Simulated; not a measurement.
# Al4Mg2Li2W2Sr4H2, PBEsol: a self-consistent calculation at fixed positions

Program: an electronic-structure code (development build), plane waves with its own PAW datasets. The cell is a stack of two films. It was generated, and needn't be a real material.

## Input

Lengths are in Å, energies in eV and positions fractional. Keys for the starting density, mixing and convergence are left out.

```yaml
crystal:
  lattice:
    - [4.220005, -0.004924, 0.00127]
    - [2.114267, -3.650391, -0.005618]
    - [0.006258, 0.035588, 20.773917]
  atoms:
    - { symbol: Al, position: [0.8269, 0.878616, 0.118475] }
    - { symbol: Al, position: [0.171167, 0.208087, 0.299932] }
    - { symbol: Al, position: [0.150017, 0.217802, 0.021887] }
    - { symbol: Al, position: [0.490376, 0.545668, 0.20827] }
    - { symbol: Mg, position: [0.509924, 0.529065, 0.066738] }
    - { symbol: Mg, position: [0.832779, 0.894064, 0.254318] }
    - { symbol: Li, position: [0.170075, 0.20952, 0.158532] }
    - { symbol: Li, position: [0.489952, 0.560027, 0.349005] }
    - { symbol: W, position: [0.835039, 0.70163, 0.416892] }
    - { symbol: W, position: [0.505518, 0.359148, 0.719594] }
    - { symbol: Sr, position: [0.491617, 0.355596, 0.482353] }
    - { symbol: Sr, position: [0.169106, 0.036655, 0.789768] }
    - { symbol: Sr, position: [0.846585, 0.690277, 0.654601] }
    - { symbol: Sr, position: [0.506988, 0.35806, 0.962006] }
    - { symbol: H, position: [0.159693, 0.032884, 0.568415] }
    - { symbol: H, position: [0.839257, 0.682634, 0.873712] }
kpoints:
  mp_grid: { grid: [5, 5, 1], shift: [0.0, 0.0, 0.0] }
magnetization:
  spin_polarized: false
scf:
  occupations: { method: fermi_dirac }
  lower_state_search: "off"
hamiltonian:
  pseudopotentials: { kind: paw }
  xc: pbesol
basis:
  ecutwfc: 420
```

## Result

- Free energy: -40822.6103 eV per cell, -2551.4131 eV per atom (its zero depends on the PAW datasets)
- Energy extrapolated to zero smearing: -40822.3221 eV per cell
- Valence electrons: 108
- k-points at the start of the run: 13
- Spin: not polarised

Electrons near each atom are the smooth valence density's integral over a sphere (radii in Å: Al 1.40, Mg 1.40, Li 1.40, W 1.40, Sr 1.40, H 0.66). The spheres may overlap, only waves up to 11 Å⁻¹ are summed, and the values aren't ionic charges.

| Atom | Electrons |
|---|---|
| Al 1 | 2.13 |
| Al 2 | 2.06 |
| Al 3 | 2.55 |
| Al 4 | 2.16 |
| Mg 5 | 9.60 |
| Mg 6 | 9.35 |
| Li 7 | 3.14 |
| Li 8 | 3.27 |
| W 9 | 12.30 |
| W 10 | 12.54 |
| Sr 11 | 8.31 |
| Sr 12 | 8.29 |
| Sr 13 | 8.33 |
| Sr 14 | 8.42 |
| H 15 | 0.53 |
| H 16 | 0.54 |

Long-wave Fourier components of the smooth valence density, as its integral over the cell times exp(-iG·r), in electrons:

| h k l | d, Å | Re | Im |
|---|---|---|---|
| 0 0 1 | 20.774 | -4.59 | -0.14 |
| 0 0 2 | 10.387 | -6.20 | -0.84 |
| 0 0 3 | 6.925 | 11.0 | -23.3 |
| 0 0 4 | 5.194 | 16.4 | 13.9 |
| 0 0 5 | 4.155 | -2.22 | -12.0 |
| 1 1 0 | 3.657 | 5.84 | 15.7 |
| 1 0 0 | 3.649 | -13.2 | 11.9 |
| 0 1 0 | 3.648 | -14.2 | 1.17 |
| 1 1 -1 | 3.602 | 10.4 | -11.7 |
| 1 1 1 | 3.600 | 16.9 | -2.23 |
| 1 0 1 | 3.596 | 0.80 | -14.8 |
| 0 1 -1 | 3.595 | -12.2 | -6.41 |
| 1 0 -1 | 3.593 | -17.1 | -3.83 |
| 0 1 1 | 3.591 | 11.4 | -11.5 |

This state isn't known to be the ground state.
